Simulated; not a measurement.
# Ge8Tm4Ca4, PBE: a self-consistent calculation at fixed positions

Program: an electronic-structure code (development build), plane waves with its own PAW datasets. The cell is a known structure type with other elements put in, then strained and with its atoms displaced. It was generated, and needn't be a real material.

## Input

Lengths are in Å, energies in eV and positions fractional. Keys for the starting density, mixing and convergence are left out.

```yaml
crystal:
  lattice:
    - [8.617148, -0.058009, 0.076565]
    - [-0.02825, 4.18562, 0.001507]
    - [0.102181, 0.004129, 11.178411]
  atoms:
    - { symbol: Ge, position: [0.677804, 0.255251, 0.675837] }
    - { symbol: Ge, position: [0.83881, 0.752266, 0.174736] }
    - { symbol: Ge, position: [0.152586, 0.270879, 0.819377] }
    - { symbol: Ge, position: [0.343066, 0.748662, 0.322838] }
    - { symbol: Tm, position: [0.995547, 0.251538, 0.618067] }
    - { symbol: Tm, position: [0.507239, 0.752298, 0.10865] }
    - { symbol: Tm, position: [0.504469, 0.250612, 0.886034] }
    - { symbol: Tm, position: [0.003096, 0.749659, 0.374746] }
    - { symbol: Ge, position: [0.242143, 0.256869, 0.430099] }
    - { symbol: Ge, position: [0.277008, 0.747035, 0.946182] }
    - { symbol: Ge, position: [0.738123, 0.259007, 0.060506] }
    - { symbol: Ge, position: [0.7749, 0.78386, 0.560475] }
    - { symbol: Ca, position: [0.14671, 0.238944, 0.13313] }
    - { symbol: Ca, position: [0.361529, 0.774312, 0.640721] }
    - { symbol: Ca, position: [0.63545, 0.26028, 0.374377] }
    - { symbol: Ca, position: [0.861969, 0.762626, 0.866402] }
kpoints:
  mp_grid: { grid: [2, 4, 2], shift: [0.0, 0.0, 0.5] }
magnetization:
  spin_polarized: false
scf:
  occupations: { method: fermi_dirac }
  lower_state_search: "off"
hamiltonian:
  pseudopotentials: { kind: paw }
  xc: pbe
basis:
  ecutwfc: 420
```

## Result

- Free energy: -93280.5935 eV per cell, -5830.0371 eV per atom (its zero depends on the PAW datasets)
- Energy extrapolated to zero smearing: -93279.8208 eV per cell
- Valence electrons: 244
- k-points at the start of the run: 8
- Spin: not polarised

Electrons near each atom are the smooth valence density's integral over a sphere (radii in Å: Ge 1.40, Tm 1.40, Ca 1.40). The spheres may overlap, only waves up to 11 Å⁻¹ are summed, and the values aren't ionic charges.

| Atom | Electrons |
|---|---|
| Ge 1 | 13.02 |
| Ge 2 | 12.99 |
| Ge 3 | 12.92 |
| Ge 4 | 13.00 |
| Tm 5 | 21.01 |
| Tm 6 | 21.01 |
| Tm 7 | 20.97 |
| Tm 8 | 20.96 |
| Ge 9 | 13.00 |
| Ge 10 | 12.96 |
| Ge 11 | 13.02 |
| Ge 12 | 13.05 |
| Ca 13 | 8.38 |
| Ca 14 | 8.32 |
| Ca 15 | 8.36 |
| Ca 16 | 8.39 |

Long-wave Fourier components of the smooth valence density, as its integral over the cell times exp(-iG·r), in electrons:

| h k l | d, Å | Re | Im |
|---|---|---|---|
| 0 0 1 | 11.177 | 2.28 | -0.63 |
| 1 0 0 | 8.616 | 0.55 | 2.63 |
| 1 0 1 | 6.884 | -43.9 | 1.15 |
| 1 0 -1 | 6.765 | -38.4 | -0.62 |
| 0 0 2 | 5.588 | 10.6 | -0.02 |
| 1 0 2 | 4.728 | 36.4 | -0.61 |
| 1 0 -2 | 4.650 | -49.1 | 4.18 |
| 2 0 0 | 4.308 | 4.21 | 3.27 |
| 0 1 0 | 4.185 | 0.92 | -0.21 |
| 2 0 1 | 4.044 | 12.1 | -2.12 |
| 2 0 -1 | 3.995 | -8.45 | -2.65 |
| 0 1 1 | 3.921 | 49.3 | 2.47 |
| 0 1 -1 | 3.918 | -53.8 | 1.71 |
| 1 -1 0 | 3.785 | -1.43 | 3.50 |

This state isn't known to be the ground state.
